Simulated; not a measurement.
# Rb2F6Ge, PBE with spin-orbit coupling: a self-consistent calculation at fixed positions

Program: an electronic-structure code (development build), plane waves with its own PAW datasets. The cell is strained, with displaced atoms. It was generated, and needn't be a real material.

## Input

Lengths are in Å, energies in eV and positions fractional. Keys for the starting density, mixing and convergence are left out.

```yaml
crystal:
  lattice:
    - [5.703871, -0.009215, 0.05396]
    - [-2.859916, 5.166324, -0.016993]
    - [0.044411, 0.009491, 4.98359]
  atoms:
    - { symbol: Rb, position: [0.342135, 0.674224, 0.657893] }
    - { symbol: Rb, position: [0.64527, 0.333073, 0.323206] }
    - { symbol: F, position: [0.101323, 0.860707, 0.193059] }
    - { symbol: F, position: [0.150005, 0.328575, 0.18262] }
    - { symbol: F, position: [0.711814, 0.859241, 0.236401] }
    - { symbol: F, position: [0.877431, 0.145925, 0.793943] }
    - { symbol: F, position: [0.298096, 0.140282, 0.770216] }
    - { symbol: F, position: [0.846515, 0.694681, 0.77813] }
    - { symbol: Ge, position: [0.985752, 0.020743, 0.996713] }
kpoints:
  mp_grid: { grid: [4, 4, 4], shift: [0.5, 0.0, 0.5] }
magnetization:
  noncollinear: true
  spin_orbit: true
scf:
  occupations: { method: cold, width: 0.0159 }
hamiltonian:
  pseudopotentials: { kind: paw_fr }
  xc: pbe
basis:
  ecutwfc: 420
```

## Result

- Free energy: -15687.3159 eV per cell, -1743.0351 eV per atom (its zero depends on the PAW datasets)
- Energy extrapolated to zero smearing: -15687.3159 eV per cell
- Valence electrons: 74
- k-points at the start of the run: 32
- Spin: spinor wavefunctions, with every site's spin moment under 0.01 μB

Electrons near each atom are the smooth valence density's integral over a sphere (radii in Å: Rb 1.40, F 0.96, Ge 1.40). The spheres may overlap, only waves up to 11 Å⁻¹ are summed, and the values aren't ionic charges.

| Atom | Electrons |
|---|---|
| Rb 1 | 7.46 |
| Rb 2 | 7.46 |
| F 3 | 6.80 |
| F 4 | 6.74 |
| F 5 | 6.75 |
| F 6 | 6.93 |
| F 7 | 6.72 |
| F 8 | 6.70 |
| Ge 9 | 16.00 |

Long-wave Fourier components of the smooth valence density, as its integral over the cell times exp(-iG·r), in electrons:

| h k l | d, Å | Re | Im |
|---|---|---|---|
| 0 1 0 | 5.162 | 16.4 | -1.06 |
| 1 -1 0 | 4.999 | 19.4 | 2.30 |
| 1 0 0 | 4.985 | 17.9 | 1.55 |
| 0 0 1 | 4.983 | 14.4 | 0.50 |
| 0 1 1 | 3.592 | 14.0 | -1.92 |
| 0 1 -1 | 3.578 | 14.1 | -3.86 |
| 1 0 1 | 3.556 | 19.5 | 0.07 |
| 1 -1 1 | 3.554 | 14.7 | 2.13 |
| 1 -1 -1 | 3.504 | 14.0 | 2.90 |
| 1 0 -1 | 3.493 | 15.4 | -0.09 |
| 1 -2 0 | 2.950 | 8.40 | 0.88 |
| 1 1 0 | 2.942 | 7.40 | 1.20 |
| 2 -1 0 | 2.852 | 9.89 | 4.13 |
| 0 2 0 | 2.581 | -6.00 | -1.02 |

This state isn't known to be the ground state.
